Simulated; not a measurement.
# Ba3V2O8, r2SCAN: a self-consistent calculation at fixed positions

Program: an electronic-structure code (development build), plane waves with its own PAW datasets. The cell is disordered. It was generated, and needn't be a real material.

## Input

Lengths are in Å, energies in eV and positions fractional. Keys for the starting density, mixing and convergence are left out.

```yaml
crystal:
  lattice:
    - [5.611416, 0.18498, -0.191209]
    - [0.183141, 6.948302, -1.713108]
    - [1.795602, -0.960457, 6.055311]
  atoms:
    - { symbol: Ba, position: [0.003004, 0.080779, 0.449634] }
    - { symbol: Ba, position: [0.606307, 0.756943, 0.170098] }
    - { symbol: Ba, position: [0.178376, 0.269956, 0.98688] }
    - { symbol: V, position: [0.65392, 0.432805, 0.407202] }
    - { symbol: V, position: [0.133096, 0.569386, 0.525132] }
    - { symbol: O, position: [0.535595, 0.133708, 0.141247] }
    - { symbol: O, position: [0.73047, 0.734256, 0.725778] }
    - { symbol: O, position: [0.709171, 0.34505, 0.935364] }
    - { symbol: O, position: [0.628433, 0.026691, 0.768342] }
    - { symbol: O, position: [0.4897, 0.816522, 0.630429] }
    - { symbol: O, position: [0.788138, 0.468634, 0.732949] }
    - { symbol: O, position: [0.836911, 0.953232, 0.904217] }
    - { symbol: O, position: [0.135374, 0.675436, 0.209788] }
kpoints:
  mp_grid: { grid: [4, 3, 3], shift: [0.0, 0.5, 0.5] }
magnetization:
  spin_polarized: false
scf:
  occupations: { method: gaussian, width: 0.0206 }
  lower_state_search: "off"
hamiltonian:
  pseudopotentials: { kind: paw }
  xc: r2scan
basis:
  ecutwfc: 500
```

## Result

- Free energy: -28257.9838 eV per cell, -2173.6911 eV per atom (its zero depends on the PAW datasets)
- Energy extrapolated to zero smearing: -28257.9830 eV per cell
- Valence electrons: 104
- k-points at the start of the run: 19
- Spin: not polarised

Electrons near each atom are the smooth valence density's integral over a sphere (radii in Å: Ba 1.40, V 1.40, O 0.95). The spheres may overlap, only waves up to 11 Å⁻¹ are summed, and the values aren't ionic charges.

| Atom | Electrons |
|---|---|
| Ba 1 | 7.38 |
| Ba 2 | 7.41 |
| Ba 3 | 7.39 |
| V 4 | 11.66 |
| V 5 | 11.62 |
| O 6 | 5.43 |
| O 7 | 5.44 |
| O 8 | 5.45 |
| O 9 | 5.40 |
| O 10 | 5.43 |
| O 11 | 5.48 |
| O 12 | 5.40 |
| O 13 | 5.54 |

Long-wave Fourier components of the smooth valence density, as the integral over the cell of the density times exp(-iG·r), in electrons:

| h k l | d, Å | Re | Im |
|---|---|---|---|
| 0 1 0 | 6.565 | -9.96 | 3.00 |
| 0 0 1 | 5.694 | -6.41 | 3.71 |
| 0 1 -1 | 5.509 | 17.0 | -13.9 |
| 1 0 0 | 5.368 | -3.55 | 20.2 |
| 1 0 1 | 4.628 | -17.5 | 6.08 |
| 1 1 0 | 4.556 | -2.89 | 1.23 |
| 1 -1 1 | 4.133 | -1.68 | 1.45 |
| 1 -1 0 | 3.845 | -7.89 | 1.63 |
| 0 1 1 | 3.648 | 11.0 | -4.29 |
| 1 1 -1 | 3.609 | -11.2 | 14.3 |
| 1 1 1 | 3.508 | -3.73 | -4.85 |
| 0 2 -1 | 3.503 | -7.11 | -1.64 |
| 1 0 -1 | 3.442 | 7.56 | 3.83 |
| 0 2 0 | 3.282 | 5.39 | -0.87 |

This state isn't known to be the ground state.
